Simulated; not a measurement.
# Te4K4Na4, r2SCAN: a self-consistent calculation at fixed positions

Program: an electronic-structure code (development build), plane waves with its own PAW datasets. The cell is a slab in vacuum. It was generated, and needn't be a real material.

## Input

Lengths are in Å, energies in eV and positions fractional. Keys for the starting density, mixing and convergence are left out.

```yaml
crystal:
  lattice:
    - [9.815255, 0.0, 0.0]
    - [-2.362015, -9.808165, 0.0]
    - [0.0, 0.0, 13.132122]
  atoms:
    - { symbol: Te, position: [0.289218, 0.127221, 0.24409] }
    - { symbol: Te, position: [0.785013, 0.062489, 0.212542] }
    - { symbol: Te, position: [0.407429, 0.787095, 0.007462] }
    - { symbol: Te, position: [0.115821, 0.516427, 0.275437] }
    - { symbol: K, position: [0.006972, 0.843596, 0.247832] }
    - { symbol: K, position: [0.380459, 0.415086, 0.088411] }
    - { symbol: K, position: [0.785449, 0.414575, 0.137476] }
    - { symbol: K, position: [0.403248, 0.795067, 0.274293] }
    - { symbol: Na, position: [0.506986, 0.078768, 0.110289] }
    - { symbol: Na, position: [0.052963, 0.235317, 0.160046] }
    - { symbol: Na, position: [0.118137, 0.603462, 0.047909] }
    - { symbol: Na, position: [0.675357, 0.775338, 0.126696] }
kpoints:
  mp_grid: { grid: [2, 2, 1], shift: [0.0, 0.5, 0.0] }
magnetization:
  spin_polarized: false
scf:
  occupations: { method: fermi_dirac, width: 0.0115 }
  lower_state_search: "off"
hamiltonian:
  pseudopotentials: { kind: paw }
  xc: r2scan
basis:
  ecutwfc: 500
```

## Result

- Free energy: -40110.7770 eV per cell, -3342.5648 eV per atom (its zero depends on the PAW datasets)
- Energy extrapolated to zero smearing: -40110.7770 eV per cell
- Valence electrons: 136
- k-points at the start of the run: 2
- Spin: not polarised

Electrons near each atom are the smooth valence density's integral over a sphere (radii in Å: Te 1.40, K 1.40, Na 1.40). The spheres may overlap, only waves up to 11 Å⁻¹ are summed, and the values aren't ionic charges.

| Atom | Electrons |
|---|---|
| Te 1 | 14.12 |
| Te 2 | 14.13 |
| Te 3 | 14.09 |
| Te 4 | 14.07 |
| K 5 | 7.82 |
| K 6 | 7.81 |
| K 7 | 7.80 |
| K 8 | 7.82 |
| Na 9 | 8.27 |
| Na 10 | 8.29 |
| Na 11 | 8.22 |
| Na 12 | 8.23 |

Long-wave Fourier components of the smooth valence density, as its integral over the cell times exp(-iG·r), in electrons:

| h k l | d, Å | Re | Im |
|---|---|---|---|
| 0 0 1 | 13.132 | 54.6 | -96.9 |
| 0 1 0 | 9.808 | 9.22 | 6.94 |
| 1 0 0 | 9.542 | -2.61 | -22.0 |
| 0 1 1 | 7.858 | -7.70 | -2.64 |
| 0 1 -1 | 7.858 | 7.53 | 20.5 |
| 1 -1 0 | 7.815 | -23.2 | 25.1 |
| 1 0 1 | 7.720 | -26.2 | -14.5 |
| 1 0 -1 | 7.720 | -4.52 | 6.15 |
| 1 -1 1 | 6.716 | 0.87 | 22.7 |
| 1 -1 -1 | 6.716 | -24.9 | 5.47 |
| 0 0 2 | 6.566 | -34.9 | -45.0 |
| 1 1 0 | 6.157 | -15.5 | 2.52 |
| 1 1 1 | 5.575 | 5.65 | 10.7 |
| 1 1 -1 | 5.575 | -10.1 | -20.6 |

This state isn't known to be the ground state.
